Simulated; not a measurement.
# CuCd2, r2SCAN: a self-consistent calculation at fixed positions

Program: an electronic-structure code (development build), plane waves with its own PAW datasets. The cell is a known structure type with other elements put in, at an estimated volume. It was generated, and needn't be a real material.

## Input

Lengths are in Å, energies in eV and positions fractional. Keys for the starting density, mixing and convergence are left out.

```yaml
crystal:
  lattice:
    - [3.590534, 0.0, 0.0]
    - [-1.795267, 3.109496, 0.0]
    - [-1.795267, 1.036499, 6.05463]
  atoms:
    - { symbol: Cu, position: [0.0, 0.0, 0.0] }
    - { symbol: Cd, position: [0.25, 0.75, 0.75] }
    - { symbol: Cd, position: [0.75, 0.25, 0.25] }
kpoints:
  mp_grid: { grid: [6, 6, 3], shift: [0.5, 0.5, 0.5] }
magnetization:
  spin_polarized: false
scf:
  occupations: { method: gaussian, width: 0.0698 }
  lower_state_search: "off"
hamiltonian:
  pseudopotentials: { kind: paw }
  xc: r2scan
basis:
  ecutwfc: 500
```

## Result

- Free energy: -23166.4944 eV per cell, -7722.1648 eV per atom (its zero depends on the PAW datasets)
- Energy extrapolated to zero smearing: -23166.4926 eV per cell
- Valence electrons: 59
- k-points at the start of the run: 33
- Spin: not polarised

Electrons near each atom are the smooth valence density's integral over a sphere (radii in Å: Cu 1.40, Cd 1.40). The spheres may overlap, only waves up to 11 Å⁻¹ are summed, and the values aren't ionic charges.

| Atom | Electrons |
|---|---|
| Cu 1 | 18.63 |
| Cd 2 | 18.74 |
| Cd 3 | 18.74 |

Long-wave Fourier components of the smooth valence density, as its integral over the cell times exp(-iG·r), in electrons:

| h k l | d, Å | Re | Im |
|---|---|---|---|
| 0 0 1 | 6.055 | 17.7 | 0.00 |
| 1 0 0 | 3.065 | 14.7 | 0.00 |
| 1 -1 -1 | 3.065 | 14.7 | 0.00 |
| 0 1 0 | 3.065 | 14.7 | 0.00 |
| 0 0 2 | 3.027 | -12.5 | 0.00 |
| 0 1 1 | 2.942 | -12.1 | 0.00 |
| 1 0 -1 | 2.942 | -12.1 | 0.00 |
| 1 -1 0 | 2.942 | -12.1 | 0.00 |
| 1 0 1 | 2.566 | 37.3 | 0.00 |
| 0 1 -1 | 2.566 | 37.3 | 0.00 |
| 1 -1 -2 | 2.566 | 37.3 | 0.00 |
| 1 0 -2 | 2.362 | 12.7 | 0.00 |
| 0 1 2 | 2.362 | 12.7 | 0.00 |
| 1 -1 1 | 2.362 | 12.7 | 0.00 |

This state isn't known to be the ground state.
